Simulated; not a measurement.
# Na2Se2Br6, a composed functional: a self-consistent calculation at fixed positions

Program: an electronic-structure code (development build), plane waves with its own PAW datasets. The cell is a known structure type with other elements put in, at an estimated volume. It was generated, and needn't be a real material.

## Input

Lengths are in Å, energies in eV and positions fractional. Keys for the starting density, mixing and convergence are left out.

```yaml
crystal:
  lattice:
    - [3.530666, 6.11529, 0.0]
    - [-3.530666, 6.11529, 0.0]
    - [0.0, 0.0, 6.031473]
  atoms:
    - { symbol: Na, position: [0.0, 0.0, 0.0] }
    - { symbol: Na, position: [0.0, 0.0, 0.5] }
    - { symbol: Se, position: [0.3333, 0.3334, 0.75] }
    - { symbol: Se, position: [0.6666, 0.6667, 0.25] }
    - { symbol: Br, position: [0.157, 0.686, 0.25] }
    - { symbol: Br, position: [0.314, 0.843, 0.75] }
    - { symbol: Br, position: [0.157, 0.157, 0.25] }
    - { symbol: Br, position: [0.843, 0.314, 0.75] }
    - { symbol: Br, position: [0.686, 0.157, 0.25] }
    - { symbol: Br, position: [0.843, 0.843, 0.75] }
kpoints:
  mp_grid: { grid: [2, 2, 2], shift: [0, 0, 0] }
magnetization:
  spin_polarized: false
scf:
  occupations: { method: fermi_dirac }
hamiltonian:
  pseudopotentials: { kind: paw }
  xc:
    exchange: pbe
    correlation: pbe
    exx: { coeff: 0.202, omega: 0.148 }
basis:
  ecutwfc: 420
```

## Result

The hybrid ran on the mesh above. Its free energy and density were then corrected to a 3×3×3 mesh, by adding the change that a PBE run showed between the two meshes.

- Free energy: -30615.4401 eV per cell, -3061.5440 eV per atom (its zero depends on the PAW datasets)
- Valence electrons: 92
- k-points at the start of the run: 6
- Spin: not polarised

Electrons near each atom are the smooth valence density's integral over a sphere (radii in Å: Na 1.40, Se 1.40, Br 1.40). The spheres may overlap, only waves up to 11 Å⁻¹ are summed, and the values aren't ionic charges.

| Atom | Electrons |
|---|---|
| Na 1 | 9.14 |
| Na 2 | 9.14 |
| Se 3 | 14.27 |
| Se 4 | 14.27 |
| Br 5 | 6.00 |
| Br 6 | 6.00 |
| Br 7 | 6.00 |
| Br 8 | 6.00 |
| Br 9 | 6.00 |
| Br 10 | 6.00 |

Long-wave Fourier components of the smooth valence density, as its integral over the cell times exp(-iG·r), in electrons:

| h k l | d, Å | Re | Im |
|---|---|---|---|
| 0 1 0 | 6.115 | 10.1 | 0.00 |
| 1 0 0 | 6.115 | 10.1 | 0.00 |
| 1 1 0 | 6.115 | 10.2 | 0.00 |
| 0 1 1 | 4.294 | 15.3 | -0.01 |
| 0 1 -1 | 4.294 | -15.3 | 0.01 |
| 1 0 1 | 4.294 | 15.3 | 0.01 |
| 1 0 -1 | 4.294 | -15.3 | -0.01 |
| 1 1 1 | 4.294 | -15.3 | 0.00 |
| 1 1 -1 | 4.294 | 15.3 | 0.00 |
| 1 -1 0 | 3.531 | 30.6 | 0.01 |
| 1 2 0 | 3.531 | 30.6 | -0.01 |
| 2 1 0 | 3.531 | 30.6 | 0.01 |
| 0 2 0 | 3.058 | -5.97 | 0.01 |
| 2 0 0 | 3.058 | -5.97 | -0.01 |

This state isn't known to be the ground state.
